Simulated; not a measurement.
# O4AgBi2Se, Hartree-Fock: a self-consistent calculation at fixed positions

Program: an electronic-structure code (development build), plane waves with its own PAW datasets. The cell is a known structure type with other elements put in, at an estimated volume. It was generated, and needn't be a real material.

## Input

Lengths are in Å, energies in eV and positions fractional. Keys for the starting density, mixing and convergence are left out.

```yaml
crystal:
  lattice:
    - [3.717453, 0.0, 0.0]
    - [0.0, 3.717453, 0.0]
    - [0.0, 0.0, 9.093673]
  atoms:
    - { symbol: O, position: [0.5, 0.0, 0.855] }
    - { symbol: O, position: [0.0, 0.5, 0.855] }
    - { symbol: O, position: [0.5, 0.0, 0.145] }
    - { symbol: O, position: [0.0, 0.5, 0.145] }
    - { symbol: Ag, position: [0.0, 0.0, 0.0] }
    - { symbol: Bi, position: [0.5, 0.5, 0.7403] }
    - { symbol: Bi, position: [0.5, 0.5, 0.2597] }
    - { symbol: Se, position: [0.0, 0.0, 0.5] }
kpoints:
  mp_grid: { grid: [3, 3, 1], shift: [0, 0, 0] }
magnetization:
  spin_polarized: false
scf:
  occupations: { method: fermi_dirac, width: 0.0194 }
hamiltonian:
  pseudopotentials: { kind: paw }
  xc: hf
basis:
  ecutwfc: 420
```

## Result

The hybrid ran on the mesh above. Its free energy and density were then corrected to a 5×5×2 mesh, by adding the change that a PBE run showed between the two meshes.

- Free energy: -39706.2713 eV per cell, -4963.2839 eV per atom (its zero depends on the PAW datasets)
- Valence electrons: 89
- k-points at the start of the run: 3
- Spin: not polarised

Electrons near each atom are the smooth valence density's integral over a sphere (radii in Å: O 0.95, Ag 1.40, Bi 1.40, Se 1.40). The spheres may overlap, only waves up to 11 Å⁻¹ are summed, and the values aren't ionic charges.

| Atom | Electrons |
|---|---|
| O 1 | 5.81 |
| O 2 | 5.81 |
| O 3 | 5.81 |
| O 4 | 5.81 |
| Ag 5 | 18.04 |
| Bi 6 | 12.77 |
| Bi 7 | 12.77 |
| Se 8 | 14.70 |

Long-wave Fourier components of the smooth valence density, as its integral over the cell times exp(-iG·r), in electrons:

| h k l | d, Å | Re | Im |
|---|---|---|---|
| 0 0 1 | 9.094 | 15.6 | 0.00 |
| 0 0 2 | 4.547 | 2.13 | 0.00 |
| 0 1 0 | 3.717 | 7.78 | 0.00 |
| 1 0 0 | 3.717 | 7.78 | 0.00 |
| 0 1 1 | 3.441 | 3.34 | 0.00 |
| 0 1 -1 | 3.441 | 3.34 | 0.00 |
| 1 0 1 | 3.441 | 3.34 | 0.00 |
| 1 0 -1 | 3.441 | 3.34 | 0.00 |
| 0 0 3 | 3.031 | -11.7 | 0.00 |
| 0 1 2 | 2.878 | 37.5 | 0.00 |
| 0 1 -2 | 2.878 | 37.5 | 0.00 |
| 1 0 2 | 2.878 | 37.5 | 0.00 |
| 1 0 -2 | 2.878 | 37.5 | 0.00 |
| 1 1 0 | 2.629 | 18.2 | 0.00 |

This state isn't known to be the ground state.
